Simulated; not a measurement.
# Rh4Sr2B4, r2SCAN: a self-consistent calculation at fixed positions

Program: an electronic-structure code (development build), plane waves with its own PAW datasets. The cell is strained, with displaced atoms. It was generated, and needn't be a real material.

## Input

Lengths are in Å, energies in eV and positions fractional. Keys for the starting density, mixing and convergence are left out.

```yaml
crystal:
  lattice:
    - [-0.04973, 4.862357, 3.089649]
    - [0.054276, -4.798242, 2.989028]
    - [5.441381, -0.091104, -3.035288]
  atoms:
    - { symbol: Rh, position: [0.359832, 0.391951, 0.735049] }
    - { symbol: Rh, position: [0.631025, 0.630539, 0.266629] }
    - { symbol: Rh, position: [0.377729, 0.874123, 0.748219] }
    - { symbol: Rh, position: [0.073943, 0.583, 0.221185] }
    - { symbol: Sr, position: [0.967269, 0.021565, 0.00068] }
    - { symbol: Sr, position: [0.75559, 0.269164, 0.500387] }
    - { symbol: B, position: [0.328993, 0.697672, 0.003196] }
    - { symbol: B, position: [0.685375, 0.316637, 0.011586] }
    - { symbol: B, position: [0.410702, 0.533977, 0.501191] }
    - { symbol: B, position: [0.096659, 0.924882, 0.52673] }
kpoints:
  mp_grid: { grid: [4, 4, 4], shift: [0.0, 0.0, 0.0] }
magnetization:
  spin_polarized: false
scf:
  occupations: { method: fermi_dirac }
  lower_state_search: "off"
hamiltonian:
  pseudopotentials: { kind: paw }
  xc: r2scan
basis:
  ecutwfc: 500
```

## Result

- Free energy: -33402.1035 eV per cell, -3340.2103 eV per atom (its zero depends on the PAW datasets)
- Energy extrapolated to zero smearing: -33402.0625 eV per cell
- Valence electrons: 100
- k-points at the start of the run: 36
- Spin: not polarised

Electrons near each atom are the smooth valence density's integral over a sphere (radii in Å: Rh 1.40, Sr 1.40, B 1.15). The spheres may overlap, only waves up to 11 Å⁻¹ are summed, and the values aren't ionic charges.

| Atom | Electrons |
|---|---|
| Rh 1 | 16.71 |
| Rh 2 | 16.43 |
| Rh 3 | 16.71 |
| Rh 4 | 16.64 |
| Sr 5 | 8.11 |
| Sr 6 | 8.09 |
| B 7 | 2.75 |
| B 8 | 3.05 |
| B 9 | 3.06 |
| B 10 | 2.86 |

Long-wave Fourier components of the smooth valence density, as its integral over the cell times exp(-iG·r), in electrons:

| h k l | d, Å | Re | Im |
|---|---|---|---|
| 0 0 1 | 5.443 | -0.40 | 0.42 |
| 1 -1 0 | 4.829 | -1.01 | 3.64 |
| 1 0 -1 | 4.705 | -15.8 | 17.3 |
| 1 0 0 | 4.669 | -10.8 | -10.4 |
| 0 1 0 | 4.638 | -18.4 | 12.0 |
| 0 1 -1 | 4.592 | -9.41 | -15.1 |
| 1 -1 -1 | 3.651 | 5.15 | 2.55 |
| 1 -1 1 | 3.574 | -1.43 | 2.00 |
| 1 1 -1 | 3.039 | 0.95 | -4.46 |
| 1 0 -2 | 2.989 | 21.1 | 20.2 |
| 0 1 1 | 2.974 | 15.9 | 19.6 |
| 1 0 1 | 2.960 | 25.2 | -19.2 |
| 0 1 -2 | 2.938 | 19.8 | -20.5 |
| 2 -1 -1 | 2.788 | -8.00 | -9.10 |

This state isn't known to be the ground state.
